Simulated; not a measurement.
# Sc2, r2SCAN: a self-consistent calculation at fixed positions

Program: an electronic-structure code (development build), plane waves with its own PAW datasets. The cell is a known structure type with other elements put in, then strained and with its atoms displaced. It was generated, and needn't be a real material.

## Input

Lengths are in Å, energies in eV and positions fractional. Keys for the starting density, mixing and convergence are left out.

```yaml
crystal:
  lattice:
    - [3.266164, -0.00163, -0.032019]
    - [-0.00163, 3.328841, -0.000802]
    - [-0.032019, -0.000802, 3.294812]
  atoms:
    - { symbol: Sc, position: [0.525816, 0.488392, 0.439074] }
    - { symbol: Sc, position: [0.038989, 0.07187, 0.97514] }
kpoints:
  mp_grid: { grid: [6, 5, 6], shift: [0.0, 0.0, 0.5] }
magnetization:
  spin_polarized: false
scf:
  occupations: { method: fermi_dirac }
  lower_state_search: "off"
hamiltonian:
  pseudopotentials: { kind: paw }
  xc: r2scan
basis:
  ecutwfc: 500
```

## Result

- Free energy: -4279.7301 eV per cell, -2139.8650 eV per atom (its zero depends on the PAW datasets)
- Energy extrapolated to zero smearing: -4279.6792 eV per cell
- Valence electrons: 22
- k-points at the start of the run: 90
- Spin: not polarised

Electrons near each atom are the smooth valence density's integral over a sphere (radii in Å: Sc 1.40). The spheres may overlap, only waves up to 11 Å⁻¹ are summed, and the values aren't ionic charges.

| Atom | Electrons |
|---|---|
| Sc 1 | 9.92 |
| Sc 2 | 9.92 |

Long-wave Fourier components of the smooth valence density, as its integral over the cell times exp(-iG·r), in electrons:

| h k l | d, Å | Re | Im |
|---|---|---|---|
| 0 1 0 | 3.329 | -0.67 | -3.50 |
| 0 0 1 | 3.294 | 0.41 | -1.48 |
| 1 0 0 | 3.266 | -0.11 | -0.55 |
| 1 0 -1 | 2.342 | 8.78 | -4.49 |
| 0 1 -1 | 2.342 | 8.76 | -4.33 |
| 0 1 1 | 2.341 | 9.17 | 0.74 |
| 1 -1 0 | 2.332 | 9.62 | -0.14 |
| 1 1 0 | 2.330 | 8.69 | -3.60 |
| 1 0 1 | 2.297 | 9.55 | 0.63 |
| 1 -1 -1 | 1.916 | 0.70 | 2.40 |
| 1 1 -1 | 1.915 | -0.89 | -1.14 |
| 1 -1 1 | 1.891 | -0.20 | 0.77 |
| 1 1 1 | 1.890 | -0.37 | -3.00 |
| 0 2 0 | 1.664 | 5.05 | -2.01 |

This state isn't known to be the ground state.
